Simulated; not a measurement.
# Br4SK2, LDA with spin-orbit coupling: a self-consistent calculation at fixed positions

Program: an electronic-structure code (development build), plane waves with its own PAW datasets. The cell is a known structure type with other elements put in, at an estimated volume. It was generated, and needn't be a real material.

## Input

Lengths are in Å, energies in eV and positions fractional. Keys for the starting density, mixing and convergence are left out.

```yaml
crystal:
  lattice:
    - [7.453789, 0.0, 0.0]
    - [0.0, 7.453789, 0.0]
    - [0.0, 0.0, 4.335049]
  atoms:
    - { symbol: Br, position: [0.23323, 0.23323, 0.0] }
    - { symbol: Br, position: [0.76677, 0.23323, 0.0] }
    - { symbol: Br, position: [0.76677, 0.76677, 0.0] }
    - { symbol: Br, position: [0.23323, 0.76677, 0.0] }
    - { symbol: S, position: [0.0, 0.0, 0.0] }
    - { symbol: K, position: [0.5, 0.0, 0.5] }
    - { symbol: K, position: [0.0, 0.5, 0.5] }
kpoints:
  mp_grid: { grid: [3, 3, 4], shift: [0.5, 0.5, 0.0] }
magnetization:
  noncollinear: true
  spin_orbit: true
scf:
  occupations: { method: cold, width: 0.0167 }
hamiltonian:
  pseudopotentials: { kind: paw_fr }
  xc: lda
basis:
  ecutwfc: 420
```

## Result

- Free energy: -14645.5574 eV per cell, -2092.2225 eV per atom (its zero depends on the PAW datasets)
- Energy extrapolated to zero smearing: -14645.5574 eV per cell
- Valence electrons: 52
- k-points at the start of the run: 9
- Spin: spinor wavefunctions, with every site's spin moment under 0.01 μB

Electrons near each atom are the smooth valence density's integral over a sphere (radii in Å: Br 1.40, S 1.32, K 1.40). The spheres may overlap, only waves up to 11 Å⁻¹ are summed, and the values aren't ionic charges.

| Atom | Electrons |
|---|---|
| Br 1 | 6.05 |
| Br 2 | 6.05 |
| Br 3 | 6.05 |
| Br 4 | 6.05 |
| S 5 | 5.12 |
| K 6 | 7.80 |
| K 7 | 7.80 |

Long-wave Fourier components of the smooth valence density, as its integral over the cell times exp(-iG·r), in electrons:

| h k l | d, Å | Re | Im |
|---|---|---|---|
| 0 1 0 | 7.454 | 7.78 | 0.00 |
| 1 0 0 | 7.454 | 7.78 | 0.00 |
| 1 1 0 | 5.271 | -9.46 | 0.00 |
| 1 -1 0 | 5.271 | -9.46 | 0.00 |
| 0 0 1 | 4.335 | 9.21 | 0.00 |
| 0 1 1 | 3.747 | 4.93 | 0.00 |
| 0 1 -1 | 3.747 | 4.93 | 0.00 |
| 1 0 1 | 3.747 | 4.93 | 0.00 |
| 1 0 -1 | 3.747 | 4.93 | 0.00 |
| 0 2 0 | 3.727 | -0.20 | 0.00 |
| 2 0 0 | 3.727 | -0.20 | 0.00 |
| 1 1 1 | 3.348 | 13.9 | 0.00 |
| 1 1 -1 | 3.348 | 13.9 | 0.00 |
| 1 -1 1 | 3.348 | 13.9 | 0.00 |

This state isn't known to be the ground state.
